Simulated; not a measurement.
# ZnNiCu2, PBEsol: a self-consistent calculation at fixed positions

Program: an electronic-structure code (development build), plane waves with its own PAW datasets. The cell is a slab in vacuum. It was generated, and needn't be a real material.

## Input

Lengths are in Å, energies in eV and positions fractional. Keys for the starting density, mixing and convergence are left out.

```yaml
crystal:
  lattice:
    - [3.570754, 0.0, 0.0]
    - [0.00955, 3.584859, 0.0]
    - [0.0, 0.0, 18.93063669]
  atoms:
    - { symbol: Zn, position: [0.511067, 0.971054, 0.55099239] }
    - { symbol: Ni, position: [0.999288, 0.99621, 0.45027839] }
    - { symbol: Cu, position: [0.528862, 0.486031, 0.44900761] }
    - { symbol: Cu, position: [0.981624, 0.492673, 0.54931486] }
kpoints:
  mp_grid: { grid: [5, 5, 1], shift: [0.0, 0.0, 0.0] }
magnetization:
  spin_polarized: false
scf:
  occupations: { method: fermi_dirac, width: 0.0873 }
  lower_state_search: "off"
hamiltonian:
  pseudopotentials: { kind: paw }
  xc: pbesol
efield:
  axis: 3
  dipole_correction: true
  amplitude: 0.093
basis:
  ecutwfc: 420
```

## Result

- Free energy: -22260.5107 eV per cell, -5565.1277 eV per atom (its zero depends on the PAW datasets)
- Energy extrapolated to zero smearing: -22260.4697 eV per cell
- Valence electrons: 68
- k-points at the start of the run: 13
- Spin: not polarised

Electrons near each atom are the smooth valence density's integral over a sphere (radii in Å: Zn 1.40, Ni 1.38, Cu 1.40). The spheres may overlap, only waves up to 11 Å⁻¹ are summed, and the values aren't ionic charges.

| Atom | Electrons |
|---|---|
| Zn 1 | 11.33 |
| Ni 2 | 17.46 |
| Cu 3 | 18.50 |
| Cu 4 | 18.53 |

Long-wave Fourier components of the smooth valence density, as its integral over the cell times exp(-iG·r), in electrons:

| h k l | d, Å | Re | Im |
|---|---|---|---|
| 0 0 1 | 18.931 | -64.1 | -1.96 |
| 0 0 2 | 9.465 | 53.1 | 3.67 |
| 0 0 3 | 6.310 | -37.0 | -4.93 |
| 0 0 4 | 4.733 | 18.4 | 5.58 |
| 0 0 5 | 3.786 | 0.10 | -5.56 |
| 0 1 0 | 3.585 | -7.46 | -0.07 |
| 1 0 0 | 3.571 | 5.66 | 5.34 |
| 0 1 1 | 3.522 | 6.44 | -1.42 |
| 0 1 -1 | 3.522 | 7.70 | 1.56 |
| 1 0 1 | 3.509 | -5.28 | -2.87 |
| 1 0 -1 | 3.509 | -5.59 | -7.23 |
| 0 1 2 | 3.353 | -4.78 | 2.79 |
| 0 1 -2 | 3.353 | -7.11 | -2.92 |
| 1 0 2 | 3.341 | 4.50 | 0.10 |

This state isn't known to be the ground state.
